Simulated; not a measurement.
# W2S4Na2, PBE +U: a self-consistent calculation at fixed positions

Program: an electronic-structure code (development build), plane waves with its own PAW datasets. The cell is a known structure type with other elements put in, at an estimated volume. It was generated, and needn't be a real material.

## Input

Lengths are in Å, energies in eV and positions fractional. Keys for the starting density, mixing and convergence are left out.

```yaml
crystal:
  lattice:
    - [0.0, 6.45377777, 0.0]
    - [3.72609034, 0.0, 0.0]
    - [0.0, -2.15125562, 6.29619479]
  atoms:
    - { symbol: W, position: [0.0, 0.0, 0.0], spin: 1.0 }
    - { symbol: W, position: [0.5, 0.5, 0.0], spin: -1.0 }
    - { symbol: S, position: [0.25716, 0.0, 0.77148] }
    - { symbol: S, position: [0.75716, 0.5, 0.77148] }
    - { symbol: S, position: [0.24284, 0.5, 0.22852] }
    - { symbol: S, position: [0.74284, 0.0, 0.22852] }
    - { symbol: Na, position: [0.0, 0.5, 0.5] }
    - { symbol: Na, position: [0.5, 0.0, 0.5] }
kpoints:
  mp_grid: { grid: [3, 5, 3], shift: [0.0, 0.5, 0.5] }
magnetization:
  spin_polarized: true
scf:
  occupations: { method: fermi_dirac }
hamiltonian:
  pseudopotentials: { kind: paw }
  xc: pbe
  hubbard:
    projectors: all-electron-ortho-atomic
    sites: [{ species: W, l: d, u_eff: 2.34 }]
basis:
  ecutwfc: 420
```

## Result

- Free energy: -27350.9522 eV per cell, -3418.8690 eV per atom (its zero depends on the PAW datasets)
- Energy extrapolated to zero smearing: -27350.9521 eV per cell
- Valence electrons: 70
- k-points at the start of the run: 15
- Spin: collinear
- Total spin moment of the cell: about 0.0 μB

Electrons near each atom are the smooth valence density's integral over a sphere (radii in Å: W 1.40, S 1.32, Na 1.40). The spheres may overlap, only waves up to 11 Å⁻¹ are summed, and the values aren't ionic charges. The spin moments are the program's own, from other spheres that don't overlap.

| Atom | Electrons | Spin moment, μB |
|---|---|---|
| W 1 | 12.14 | 1.89 |
| W 2 | 12.14 | -1.89 |
| S 3 | 5.46 | -0.01 |
| S 4 | 5.46 | 0.01 |
| S 5 | 5.46 | 0.01 |
| S 6 | 5.46 | -0.01 |
| Na 7 | 8.37 | 0.01 |
| Na 8 | 8.37 | -0.01 |

Long-wave Fourier components of the smooth valence density, as its integral over the cell times exp(-iG·r), in electrons:

| h k l | d, Å | Re | Im |
|---|---|---|---|
| 0 0 1 | 6.296 | 9.97 | 0.00 |
| 1 1 0 | 3.181 | 1.42 | 0.00 |
| 1 -1 0 | 3.181 | 1.42 | 0.00 |
| 2 0 -1 | 3.181 | 1.46 | 0.00 |
| 0 0 2 | 3.148 | 17.8 | 0.00 |
| 2 0 0 | 3.054 | 17.4 | 0.00 |
| 1 1 -1 | 3.054 | 17.3 | 0.00 |
| 1 -1 -1 | 3.054 | 17.3 | 0.00 |
| 1 1 1 | 2.664 | 33.5 | 0.00 |
| 1 -1 1 | 2.664 | 33.5 | 0.00 |
| 2 0 -2 | 2.664 | 33.4 | 0.00 |
| 2 0 1 | 2.454 | -2.31 | 0.00 |
| 1 1 -2 | 2.454 | -2.39 | 0.00 |
| 1 -1 -2 | 2.454 | -2.39 | 0.00 |

This state isn't known to be the ground state.
